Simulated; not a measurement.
# Zr2Se6, PBEsol: a self-consistent calculation at fixed positions

Program: an electronic-structure code (development build), plane waves with its own PAW datasets. The cell is a known structure type with other elements put in, then strained and with its atoms displaced. It was generated, and needn't be a real material.

## Input

Lengths are in Å, energies in eV and positions fractional. Keys for the starting density, mixing and convergence are left out.

```yaml
crystal:
  lattice:
    - [3.12797, 5.460123, 0.004637]
    - [-3.138265, 5.466068, 0.004301]
    - [0.000307, 0.004726, 5.75697]
  atoms:
    - { symbol: Zr, position: [0.004682, 0.002828, 0.996639] }
    - { symbol: Zr, position: [0.992243, 0.99844, 0.504168] }
    - { symbol: Se, position: [0.334882, 0.671313, 0.250934] }
    - { symbol: Se, position: [0.323194, 0.003488, 0.750794] }
    - { symbol: Se, position: [0.006805, 0.335761, 0.252381] }
    - { symbol: Se, position: [0.687683, 0.317532, 0.749144] }
    - { symbol: Se, position: [0.671735, 0.003441, 0.241392] }
    - { symbol: Se, position: [0.999958, 0.68147, 0.754576] }
kpoints:
  mp_grid: { grid: [4, 4, 3], shift: [0.5, 0.0, 0.0] }
magnetization:
  spin_polarized: false
scf:
  occupations: { method: gaussian, width: 0.0721 }
  lower_state_search: "off"
hamiltonian:
  pseudopotentials: { kind: paw }
  xc: pbesol
basis:
  ecutwfc: 420
```

## Result

- Free energy: -40805.1031 eV per cell, -5100.6379 eV per atom (its zero depends on the PAW datasets)
- Energy extrapolated to zero smearing: -40805.0871 eV per cell
- Valence electrons: 120
- k-points at the start of the run: 24
- Spin: not polarised

Electrons near each atom are the smooth valence density's integral over a sphere (radii in Å: Zr 1.40, Se 1.40). The spheres may overlap, only waves up to 11 Å⁻¹ are summed, and the values aren't ionic charges.

| Atom | Electrons |
|---|---|
| Zr 1 | 10.67 |
| Zr 2 | 10.65 |
| Se 3 | 14.92 |
| Se 4 | 14.98 |
| Se 5 | 14.86 |
| Se 6 | 15.07 |
| Se 7 | 14.95 |
| Se 8 | 15.02 |

Long-wave Fourier components of the smooth valence density, as its integral over the cell times exp(-iG·r), in electrons:

| h k l | d, Å | Re | Im |
|---|---|---|---|
| 0 0 1 | 5.757 | 0.88 | 0.50 |
| 1 1 0 | 5.463 | 20.4 | 0.21 |
| 0 1 0 | 5.440 | 21.3 | -0.41 |
| 1 0 0 | 5.431 | 21.4 | 0.27 |
| 1 1 1 | 3.966 | -0.18 | 2.13 |
| 1 1 -1 | 3.960 | -0.84 | -1.69 |
| 0 1 1 | 3.955 | 1.08 | 2.66 |
| 0 1 -1 | 3.953 | 0.42 | -2.14 |
| 1 0 1 | 3.952 | -0.76 | 2.28 |
| 1 0 -1 | 3.949 | 0.56 | -2.40 |
| 1 2 0 | 3.151 | -19.7 | 1.88 |
| 2 1 0 | 3.146 | -21.6 | 2.25 |
| 1 -1 0 | 3.133 | -21.0 | 0.87 |
| 0 0 2 | 2.878 | -52.0 | -0.16 |

This state isn't known to be the ground state.
